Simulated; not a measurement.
# Er2B6Mo2, r2SCAN: a self-consistent calculation at fixed positions

Program: an electronic-structure code (development build), plane waves with its own PAW datasets. The cell is strained, with displaced atoms. It was generated, and needn't be a real material.

## Input

Lengths are in Å, energies in eV and positions fractional. Keys for the starting density, mixing and convergence are left out.

```yaml
crystal:
  lattice:
    - [6.678731, -0.017984, 0.029999]
    - [-0.008346, 3.112648, 0.035419]
    - [-1.043886, 0.062283, 5.335573]
  atoms:
    - { symbol: Er, position: [0.295173, 0.24265, 0.826772] }
    - { symbol: Er, position: [0.693813, 0.72576, 0.177149] }
    - { symbol: B, position: [0.992329, 0.2425, 0.402173] }
    - { symbol: B, position: [0.009387, 0.721223, 0.586558] }
    - { symbol: Mo, position: [0.779424, 0.281084, 0.706647] }
    - { symbol: Mo, position: [0.222022, 0.739559, 0.317689] }
    - { symbol: B, position: [0.007522, 0.273412, 0.077278] }
    - { symbol: B, position: [0.003399, 0.72889, 0.932608] }
    - { symbol: B, position: [0.478896, 0.224043, 0.398389] }
    - { symbol: B, position: [0.523596, 0.775056, 0.620239] }
kpoints:
  mp_grid: { grid: [3, 6, 4], shift: [0.0, 0.5, 0.5] }
magnetization:
  spin_polarized: false
scf:
  occupations: { method: fermi_dirac }
  lower_state_search: standard
hamiltonian:
  pseudopotentials: { kind: paw }
  xc: r2scan
basis:
  ecutwfc: 500
```

## Result

- Free energy: -35072.9191 eV per cell, -3507.2919 eV per atom (its zero depends on the PAW datasets)
- Energy extrapolated to zero smearing: -35072.5872 eV per cell
- Valence electrons: 90
- k-points at the start of the run: 36
- Spin: not polarised

Electrons near each atom are the smooth valence density's integral over a sphere (radii in Å: Er 1.40, B 1.15, Mo 1.40). The spheres may overlap, only waves up to 11 Å⁻¹ are summed, and the values aren't ionic charges.

| Atom | Electrons |
|---|---|
| Er 1 | 20.28 |
| Er 2 | 20.24 |
| B 3 | 3.30 |
| B 4 | 3.28 |
| Mo 5 | 13.01 |
| Mo 6 | 13.08 |
| B 7 | 3.49 |
| B 8 | 3.42 |
| B 9 | 3.03 |
| B 10 | 3.03 |

Long-wave Fourier components of the smooth valence density, as its integral over the cell times exp(-iG·r), in electrons:

| h k l | d, Å | Re | Im |
|---|---|---|---|
| 1 0 0 | 6.560 | -2.89 | -0.62 |
| 0 0 1 | 5.339 | 5.97 | 0.34 |
| 1 0 -1 | 4.583 | -13.3 | -0.01 |
| 1 0 1 | 3.806 | 7.68 | 1.56 |
| 2 0 0 | 3.280 | -31.1 | -1.89 |
| 0 1 0 | 3.112 | -3.86 | -0.04 |
| 2 0 -1 | 3.063 | 12.5 | 1.02 |
| 1 -1 0 | 2.813 | 11.6 | -2.56 |
| 1 1 0 | 2.811 | -13.2 | -4.41 |
| 0 1 1 | 2.715 | 32.3 | 0.09 |
| 0 0 2 | 2.670 | -23.2 | 1.90 |
| 0 1 -1 | 2.663 | -32.8 | -2.66 |
| 1 0 -2 | 2.652 | -23.6 | -2.54 |
| 1 -1 -1 | 2.599 | 9.58 | 0.64 |

This state isn't known to be the ground state.
